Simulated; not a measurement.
# LaFe3Si2, a composed functional: a self-consistent calculation at fixed positions

Program: an electronic-structure code (development build), plane waves with its own PAW datasets. The cell is a known structure type with other elements put in, then strained and with its atoms displaced. It was generated, and needn't be a real material.

## Input

Lengths are in Å, energies in eV and positions fractional. Keys for the starting density, mixing and convergence are left out.

```yaml
crystal:
  lattice:
    - [2.81597, 4.880073, 0.009216]
    - [-2.798112, 4.869763, 0.005032]
    - [0.002483, 0.004881, 3.31373]
  atoms:
    - { symbol: La, position: [0.990063, 0.012729, 0.03204] }
    - { symbol: Fe, position: [0.490957, 0.497513, 0.501397] }
    - { symbol: Fe, position: [0.513399, 0.000998, 0.478968] }
    - { symbol: Fe, position: [0.018219, 0.481237, 0.510906] }
    - { symbol: Si, position: [0.322289, 0.342145, 0.0065] }
    - { symbol: Si, position: [0.681045, 0.645107, 0.024796] }
kpoints:
  mp_grid: { grid: [2, 2, 4], shift: [0, 0, 0] }
magnetization:
  spin_polarized: false
scf:
  occupations: { method: fermi_dirac, width: 0.0407 }
hamiltonian:
  pseudopotentials: { kind: paw }
  xc: { exchange: pbe, correlation: pbe, exx: { coeff: 0.195 } }
basis:
  ecutwfc: 420
```

## Result

The hybrid ran on the mesh above. Its free energy and density were then corrected to a 4×4×5 mesh, by adding the change that a PBE run showed between the two meshes.

- Free energy: -20962.7740 eV per cell, -3493.7957 eV per atom (its zero depends on the PAW datasets)
- Valence electrons: 67
- k-points at the start of the run: 12
- Spin: not polarised

Electrons near each atom are the smooth valence density's integral over a sphere (radii in Å: La 1.40, Fe 1.40, Si 1.40). The spheres may overlap, only waves up to 11 Å⁻¹ are summed, and the values aren't ionic charges.

| Atom | Electrons |
|---|---|
| La 1 | 8.23 |
| Fe 2 | 16.12 |
| Fe 3 | 16.01 |
| Fe 4 | 16.21 |
| Si 5 | 4.09 |
| Si 6 | 3.84 |

Long-wave Fourier components of the smooth valence density, as its integral over the cell times exp(-iG·r), in electrons:

| h k l | d, Å | Re | Im |
|---|---|---|---|
| 1 1 0 | 4.875 | -9.20 | 2.05 |
| 1 0 0 | 4.873 | -8.96 | -0.76 |
| 0 1 0 | 4.857 | -9.59 | -2.66 |
| 0 0 1 | 3.314 | -29.0 | -1.93 |
| 2 1 0 | 2.817 | -5.87 | -1.90 |
| 1 2 0 | 2.808 | -6.02 | 1.20 |
| 1 -1 0 | 2.807 | -5.68 | 4.28 |
| 1 1 1 | 2.744 | 13.3 | -1.60 |
| 1 0 1 | 2.744 | 13.8 | 2.69 |
| 0 1 1 | 2.738 | 13.4 | -1.64 |
| 0 1 -1 | 2.737 | 13.1 | 4.07 |
| 1 1 -1 | 2.737 | 13.2 | -2.01 |
| 1 0 -1 | 2.737 | 13.0 | -0.36 |
| 2 2 0 | 2.437 | 31.5 | -0.41 |

This state isn't known to be the ground state.
